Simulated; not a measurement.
# P6Sn2, PBEsol: a self-consistent calculation at fixed positions

Program: an electronic-structure code (development build), plane waves with its own PAW datasets. The cell matches entry 1527463 of the Crystallography Open Database, at 0.975 times its volume per atom.

## Input

Lengths are in Å, energies in eV and positions fractional. Keys for the starting density, mixing and convergence are left out.

```yaml
crystal:
  lattice:
    - [3.657964, 2.111927, 3.474454]
    - [-3.657964, 2.111927, 3.474454]
    - [0.0, -4.223854, 3.474454]
  atoms:
    - { symbol: P, position: [0.7967, 0.255, 0.7967] }
    - { symbol: P, position: [0.7967, 0.7967, 0.255] }
    - { symbol: P, position: [0.255, 0.7967, 0.7967] }
    - { symbol: P, position: [0.2033, 0.745, 0.2033] }
    - { symbol: P, position: [0.745, 0.2033, 0.2033] }
    - { symbol: P, position: [0.2033, 0.2033, 0.745] }
    - { symbol: Sn, position: [0.2576, 0.2576, 0.2576] }
    - { symbol: Sn, position: [0.7424, 0.7424, 0.7424] }
kpoints:
  mp_grid: { grid: [4, 4, 4], shift: [0.0, 0.0, 0.0] }
magnetization:
  spin_polarized: false
scf:
  occupations: { method: fermi_dirac }
  lower_state_search: "off"
hamiltonian:
  pseudopotentials: { kind: paw }
  xc: pbesol
total_charge: 2
basis:
  ecutwfc: 420
```

## Result

- Free energy: -16357.4929 eV per cell, -2044.6866 eV per atom (its zero depends on the PAW datasets)
- Energy extrapolated to zero smearing: -16357.4563 eV per cell
- Valence electrons: 56
- k-points at the start of the run: 13
- Spin: not polarised

Electrons near each atom are the smooth valence density's integral over a sphere (radii in Å: P 1.39, Sn 1.40). The spheres may overlap, only waves up to 11 Å⁻¹ are summed, and the values aren't ionic charges.

| Atom | Electrons |
|---|---|
| P 1 | 4.52 |
| P 2 | 4.52 |
| P 3 | 4.52 |
| P 4 | 4.52 |
| P 5 | 4.52 |
| P 6 | 4.52 |
| Sn 7 | 12.07 |
| Sn 8 | 12.07 |

Long-wave Fourier components of the smooth valence density, as its integral over the cell times exp(-iG·r), in electrons:

| h k l | d, Å | Re | Im |
|---|---|---|---|
| 0 0 1 | 5.414 | 2.82 | 0.00 |
| 0 1 0 | 5.414 | 2.82 | 0.00 |
| 1 0 0 | 5.414 | 2.82 | 0.00 |
| 0 1 1 | 4.025 | -13.9 | 0.00 |
| 1 0 1 | 4.025 | -13.9 | 0.00 |
| 1 1 0 | 4.025 | -13.9 | 0.00 |
| 0 1 -1 | 3.658 | 14.3 | 0.00 |
| 1 -1 0 | 3.658 | 14.3 | 0.00 |
| 1 0 -1 | 3.658 | 14.3 | 0.00 |
| 1 1 1 | 3.474 | 10.4 | 0.00 |
| 1 -1 1 | 3.031 | -2.92 | 0.00 |
| 1 -1 -1 | 3.031 | -2.92 | 0.00 |
| 1 1 -1 | 3.031 | -2.92 | 0.00 |
| 0 0 2 | 2.707 | -21.8 | 0.00 |

This state isn't known to be the ground state.
